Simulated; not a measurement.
# Nb2N2, r2SCAN +U: a self-consistent calculation at fixed positions

Program: an electronic-structure code (development build), plane waves with its own PAW datasets. The cell is a known structure type with other elements put in, at an estimated volume. It was generated, and needn't be a real material.

## Input

Lengths are in Å, energies in eV and positions fractional. Keys for the starting density, mixing and convergence are left out.

```yaml
crystal:
  lattice:
    - [4.49396256, 2.24698128, 2.24698128]
    - [2.24698128, 4.49396256, 2.24698128]
    - [2.24698128, 2.24698128, 4.49396256]
  atoms:
    - { symbol: Nb, position: [0.0, 0.0, 0.0], spin: 2.0 }
    - { symbol: Nb, position: [0.5, 0.5, 0.5], spin: -2.0 }
    - { symbol: "N", position: [0.25, 0.25, 0.25] }
    - { symbol: "N", position: [0.75, 0.75, 0.75] }
kpoints:
  mp_grid: { grid: [7, 7, 7], shift: [0.5, 0.5, 0.5] }
magnetization:
  spin_polarized: true
scf:
  occupations: { method: fermi_dirac }
hamiltonian:
  pseudopotentials: { kind: paw }
  xc: r2scan
  hubbard:
    projectors: all-electron-ortho-atomic
    sites: [{ species: Nb, l: d, u_eff: 2.1 }]
basis:
  ecutwfc: 500
```

## Result

- Free energy: -9896.3744 eV per cell, -2474.0936 eV per atom (its zero depends on the PAW datasets)
- Energy extrapolated to zero smearing: -9896.3481 eV per cell
- Valence electrons: 36
- k-points at the start of the run: 44
- Spin: collinear
- Total spin moment of the cell: about 0.0 μB

Electrons near each atom are the smooth valence density's integral over a sphere (radii in Å: Nb 1.40, N 1.02). The spheres may overlap, only waves up to 11 Å⁻¹ are summed, and the values aren't ionic charges. The spin moments are the program's own, from other spheres that don't overlap.

| Atom | Electrons | Spin moment, μB |
|---|---|---|
| Nb 1 | 11.51 | 0.59 |
| Nb 2 | 11.51 | -0.59 |
| N 3 | 5.05 | 0.00 |
| N 4 | 5.05 | 0.00 |

Long-wave Fourier components of the smooth valence density, as its integral over the cell times exp(-iG·r), in electrons:

| h k l | d, Å | Re | Im |
|---|---|---|---|
| 0 1 1 | 2.595 | 5.28 | 0.00 |
| 1 0 1 | 2.595 | 5.28 | 0.00 |
| 1 1 0 | 2.595 | 5.28 | 0.00 |
| 2 2 2 | 2.595 | 5.30 | 0.00 |
| 1 1 2 | 2.247 | 14.2 | 0.00 |
| 1 2 1 | 2.247 | 14.2 | 0.00 |
| 2 1 1 | 2.247 | 14.2 | 0.00 |
| 0 1 -1 | 1.589 | 6.71 | 0.00 |
| 1 -1 0 | 1.589 | 6.71 | 0.00 |
| 1 0 -1 | 1.589 | 6.71 | 0.00 |
| 2 3 3 | 1.589 | 6.75 | 0.00 |
| 3 2 3 | 1.589 | 6.75 | 0.00 |
| 3 3 2 | 1.589 | 6.75 | 0.00 |
| 0 0 2 | 1.355 | 0.97 | 0.00 |

This state isn't known to be the ground state.
